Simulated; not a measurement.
# Fe4Ga4Er4, r2SCAN: a self-consistent calculation at fixed positions

Program: an electronic-structure code (development build), plane waves with its own PAW datasets. The cell is a known structure type with other elements put in, at an estimated volume. It was generated, and needn't be a real material.

## Input

Lengths are in Å, energies in eV and positions fractional. Keys for the starting density, mixing and convergence are left out.

```yaml
crystal:
  lattice:
    - [7.056206, 0.0, 0.0]
    - [0.0, 4.401907, 0.0]
    - [0.0, 0.0, 7.063289]
  atoms:
    - { symbol: Fe, position: [0.803, 0.25, 0.608] }
    - { symbol: Fe, position: [0.697, 0.75, 0.108] }
    - { symbol: Fe, position: [0.303, 0.25, 0.892] }
    - { symbol: Fe, position: [0.197, 0.75, 0.392] }
    - { symbol: Ga, position: [0.169, 0.25, 0.576] }
    - { symbol: Ga, position: [0.331, 0.75, 0.076] }
    - { symbol: Ga, position: [0.669, 0.25, 0.924] }
    - { symbol: Ga, position: [0.831, 0.75, 0.424] }
    - { symbol: Er, position: [0.014, 0.25, 0.183] }
    - { symbol: Er, position: [0.486, 0.75, 0.683] }
    - { symbol: Er, position: [0.514, 0.25, 0.317] }
    - { symbol: Er, position: [0.986, 0.75, 0.817] }
kpoints:
  mp_grid: { grid: [3, 4, 3], shift: [0.0, 0.0, 0.5] }
magnetization:
  spin_polarized: false
scf:
  occupations: { method: fermi_dirac }
  lower_state_search: standard
hamiltonian:
  pseudopotentials: { kind: paw }
  xc: r2scan
basis:
  ecutwfc: 500
```

## Result

- Free energy: -81490.6554 eV per cell, -6790.8879 eV per atom (its zero depends on the PAW datasets)
- Energy extrapolated to zero smearing: -81489.7657 eV per cell
- Valence electrons: 204
- k-points at the start of the run: 19 (the crystal's symmetry wasn't imposed)
- Spin: not polarised

Electrons near each atom are the smooth valence density's integral over a sphere (radii in Å: Fe 1.40, Ga 1.40, Er 1.40). The spheres may overlap, only waves up to 11 Å⁻¹ are summed, and the values aren't ionic charges.

| Atom | Electrons |
|---|---|
| Fe 1 | 15.70 |
| Fe 2 | 15.70 |
| Fe 3 | 15.70 |
| Fe 4 | 15.70 |
| Ga 5 | 12.30 |
| Ga 6 | 12.30 |
| Ga 7 | 12.30 |
| Ga 8 | 12.30 |
| Er 9 | 20.05 |
| Er 10 | 20.05 |
| Er 11 | 20.05 |
| Er 12 | 20.05 |

Long-wave Fourier components of the smooth valence density, as its integral over the cell times exp(-iG·r), in electrons:

| h k l | d, Å | Re | Im |
|---|---|---|---|
| 1 0 1 | 4.992 | -3.69 | 0.00 |
| 1 0 -1 | 4.992 | -3.69 | 0.00 |
| 0 1 1 | 3.736 | -9.14 | 0.00 |
| 0 1 -1 | 3.736 | 9.14 | 0.00 |
| 0 0 2 | 3.532 | -9.26 | 0.00 |
| 2 0 0 | 3.528 | 2.52 | 0.00 |
| 1 1 1 | 3.302 | -8.08 | 0.00 |
| 1 1 -1 | 3.302 | -8.08 | 0.00 |
| 1 -1 1 | 3.302 | 8.08 | 0.00 |
| 1 -1 -1 | 3.302 | 8.08 | 0.00 |
| 1 0 2 | 3.158 | 13.1 | 0.00 |
| 1 0 -2 | 3.158 | -13.1 | 0.00 |
| 2 0 1 | 3.156 | -13.2 | 0.00 |
| 2 0 -1 | 3.156 | 13.2 | 0.00 |

This state isn't known to be the ground state.
